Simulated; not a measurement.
# RuLu, a composed functional: a self-consistent calculation at fixed positions

Program: an electronic-structure code (development build), plane waves with its own PAW datasets. The cell is a known structure type with other elements put in, then strained and with its atoms displaced. It was generated, and needn't be a real material.

## Input

Lengths are in Å, energies in eV and positions fractional. Keys for the starting density, mixing and convergence are left out.

```yaml
crystal:
  lattice:
    - [3.383121, 0.001378, 0.004398]
    - [0.001378, 3.385849, -0.019827]
    - [0.004398, -0.019827, 3.366628]
  atoms:
    - { symbol: Ru, position: [0.990154, 0.085541, 0.978027] }
    - { symbol: Lu, position: [0.4955, 0.537601, 0.480602] }
kpoints:
  mp_grid: { grid: [5, 5, 5], shift: [0.0, 0.5, 0.5] }
magnetization:
  spin_polarized: false
scf:
  occupations: { method: gaussian, width: 0.0426 }
  lower_state_search: "off"
hamiltonian:
  pseudopotentials: { kind: paw }
  xc: { exchange: { pbe: 0.9, slater: 0.1 }, correlation: pbe }
basis:
  ecutwfc: 420
```

## Result

- Free energy: -20562.5985 eV per cell, -10281.2992 eV per atom (its zero depends on the PAW datasets)
- Energy extrapolated to zero smearing: -20562.5961 eV per cell
- Valence electrons: 41
- k-points at the start of the run: 63
- Spin: not polarised

Electrons near each atom are the smooth valence density's integral over a sphere (radii in Å: Ru 1.40, Lu 1.40). The spheres may overlap, only waves up to 11 Å⁻¹ are summed, and the values aren't ionic charges.

| Atom | Electrons |
|---|---|
| Ru 1 | 15.09 |
| Lu 2 | 23.09 |

Long-wave Fourier components of the smooth valence density, as the integral over the cell of the density times exp(-iG·r), in electrons:

| h k l | d, Å | Re | Im |
|---|---|---|---|
| 0 1 0 | 3.386 | -8.66 | -1.22 |
| 1 0 0 | 3.383 | -7.68 | 0.15 |
| 0 0 1 | 3.366 | -7.60 | -0.76 |
| 0 1 -1 | 2.401 | 19.7 | -9.92 |
| 1 1 0 | 2.394 | 21.1 | -6.50 |
| 1 -1 0 | 2.392 | 20.4 | 8.10 |
| 1 0 1 | 2.389 | 21.9 | 3.69 |
| 1 0 -1 | 2.383 | 22.1 | -1.94 |
| 0 1 1 | 2.373 | 21.4 | -4.58 |
| 1 -1 1 | 1.959 | -7.27 | -0.91 |
| 1 1 -1 | 1.957 | -7.08 | 0.79 |
| 1 1 1 | 1.945 | -6.98 | -0.76 |
| 1 -1 -1 | 1.941 | -7.15 | 0.69 |
| 0 2 0 | 1.693 | 11.1 | -8.31 |

This state isn't known to be the ground state.
